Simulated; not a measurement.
# TlMg, PBE: a self-consistent calculation at fixed positions

Program: an electronic-structure code (development build), plane waves with its own PAW datasets. The system is an isolated atom, molecule or cluster in a periodic box.

## Input

Lengths are in Å, energies in eV and positions fractional. Keys for the starting density, mixing and convergence are left out.

```yaml
crystal:
  lattice:
    - [12.027568, 0.0, 0.0]
    - [0.0, 10.554534, 0.0]
    - [0.0, 0.0, 14.04031]
  atoms:
    - { symbol: Tl, position: [0.288117, 0.639012, 0.75] }
    - { symbol: Mg, position: [0.394002, 0.583331, 0.548121] }
kpoints:
  mp_grid: { grid: [1, 1, 1], shift: [0.0, 0.0, 0.0] }
magnetization:
  spin_polarized: false
scf:
  occupations: { method: cold, width: 0.0496 }
  lower_state_search: "off"
hamiltonian:
  pseudopotentials: { kind: paw }
  xc: pbe
basis:
  ecutwfc: 420
```

## Result

- Free energy: -13364.7633 eV per cell, -6682.3817 eV per atom (its zero depends on the PAW datasets)
- Energy extrapolated to zero smearing: -13364.7527 eV per cell
- Valence electrons: 23
- k-points at the start of the run: 1
- Spin: not polarised

Electrons near each atom are the smooth valence density's integral over a sphere (radii in Å: Tl 1.40, Mg 1.40). The spheres may overlap, only waves up to 11 Å⁻¹ are summed, and the values aren't ionic charges.

| Atom | Electrons |
|---|---|
| Tl 1 | 11.16 |
| Mg 2 | 8.71 |

Long-wave Fourier components of the smooth valence density, as its integral over the cell times exp(-iG·r), in electrons:

| h k l | d, Å | Re | Im |
|---|---|---|---|
| 0 0 1 | 14.040 | -9.31 | 15.5 |
| 1 0 0 | 12.028 | -10.5 | -18.0 |
| 0 1 0 | 10.555 | -16.1 | 14.1 |
| 1 0 1 | 9.134 | 20.4 | 0.51 |
| 1 0 -1 | 9.134 | -6.34 | 10.7 |
| 0 1 1 | 8.437 | -2.74 | -14.5 |
| 0 1 -1 | 8.437 | 18.1 | 5.54 |
| 1 1 0 | 7.933 | 19.6 | 6.46 |
| 1 -1 0 | 7.933 | -3.47 | 18.0 |
| 0 0 2 | 7.020 | -3.90 | -5.28 |
| 1 1 1 | 6.907 | -13.9 | 11.6 |
| 1 1 -1 | 6.907 | -3.19 | -14.1 |
| 1 -1 1 | 6.907 | -14.8 | -13.7 |
| 1 -1 -1 | 6.907 | 8.47 | -2.39 |

This state isn't known to be the ground state.
